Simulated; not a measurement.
# Rh3Se4, revPBE with spin-orbit coupling: a self-consistent calculation at fixed positions

Program: an electronic-structure code (development build), plane waves with its own PAW datasets. The cell is a known structure type with other elements put in, then strained and with its atoms displaced. It was generated, and needn't be a real material.

## Input

Lengths are in Å, energies in eV and positions fractional. Keys for the starting density, mixing and convergence are left out.

```yaml
crystal:
  lattice:
    - [0.044916, 3.510124, -0.054156]
    - [6.739938, 0.077325, 0.020765]
    - [-3.138055, 1.799413, -5.455335]
  atoms:
    - { symbol: Rh, position: [0.043473, 0.963002, 0.993064], spin: 1, spin_axis: [-0.47941, 0.2749, -0.83342] }
    - { symbol: Rh, position: [0.304242, 0.704823, 0.41177], spin: 1, spin_axis: [-0.47941, 0.2749, -0.83342] }
    - { symbol: Rh, position: [0.776352, 0.299465, 0.555507], spin: 1, spin_axis: [-0.47941, 0.2749, -0.83342] }
    - { symbol: Se, position: [0.383038, 0.993273, 0.280019] }
    - { symbol: Se, position: [0.588567, 0.998151, 0.690569] }
    - { symbol: Se, position: [0.889087, 0.48147, 0.242291] }
    - { symbol: Se, position: [0.106537, 0.573019, 0.776213] }
kpoints:
  mp_grid: { grid: [5, 3, 4], shift: [0.0, 0.5, 0.5] }
magnetization:
  noncollinear: true
  spin_orbit: true
scf:
  occupations: { method: cold, width: 0.051 }
hamiltonian:
  pseudopotentials: { kind: paw_fr }
  xc: revpbe
basis:
  ecutwfc: 420
```

## Result

- Free energy: -41124.5729 eV per cell, -5874.9390 eV per atom (its zero depends on the PAW datasets)
- Energy extrapolated to zero smearing: -41124.5724 eV per cell
- Valence electrons: 115
- k-points at the start of the run: 60
- Spin: spinor wavefunctions, with every site's spin moment under 0.01 μB

Electrons near each atom are the smooth valence density's integral over a sphere (radii in Å: Rh 1.40, Se 1.40). The spheres may overlap, only waves up to 11 Å⁻¹ are summed, and the values aren't ionic charges.

| Atom | Electrons |
|---|---|
| Rh 1 | 16.46 |
| Rh 2 | 16.78 |
| Rh 3 | 16.39 |
| Se 4 | 15.29 |
| Se 5 | 15.20 |
| Se 6 | 15.46 |
| Se 7 | 15.30 |

Long-wave Fourier components of the smooth valence density, as its integral over the cell times exp(-iG·r), in electrons:

| h k l | d, Å | Re | Im |
|---|---|---|---|
| 0 1 0 | 5.811 | 7.25 | 8.91 |
| 0 1 -1 | 5.632 | 6.77 | 3.24 |
| 0 0 1 | 5.417 | -16.2 | -2.91 |
| 1 0 1 | 3.368 | 11.4 | -3.67 |
| 0 2 -1 | 3.367 | 16.4 | 5.03 |
| 1 0 0 | 3.308 | 8.64 | -4.01 |
| 0 1 1 | 3.230 | 12.0 | 5.84 |
| 1 1 0 | 3.141 | 2.17 | -6.29 |
| 0 1 -2 | 3.137 | 27.0 | 0.59 |
| 1 -1 1 | 3.082 | 13.4 | -10.4 |
| 0 2 0 | 2.906 | 30.0 | 0.40 |
| 0 2 -2 | 2.816 | -45.4 | 14.9 |
| 1 1 1 | 2.770 | -30.6 | 4.89 |
| 0 0 2 | 2.708 | -14.8 | 2.45 |

This state isn't known to be the ground state.
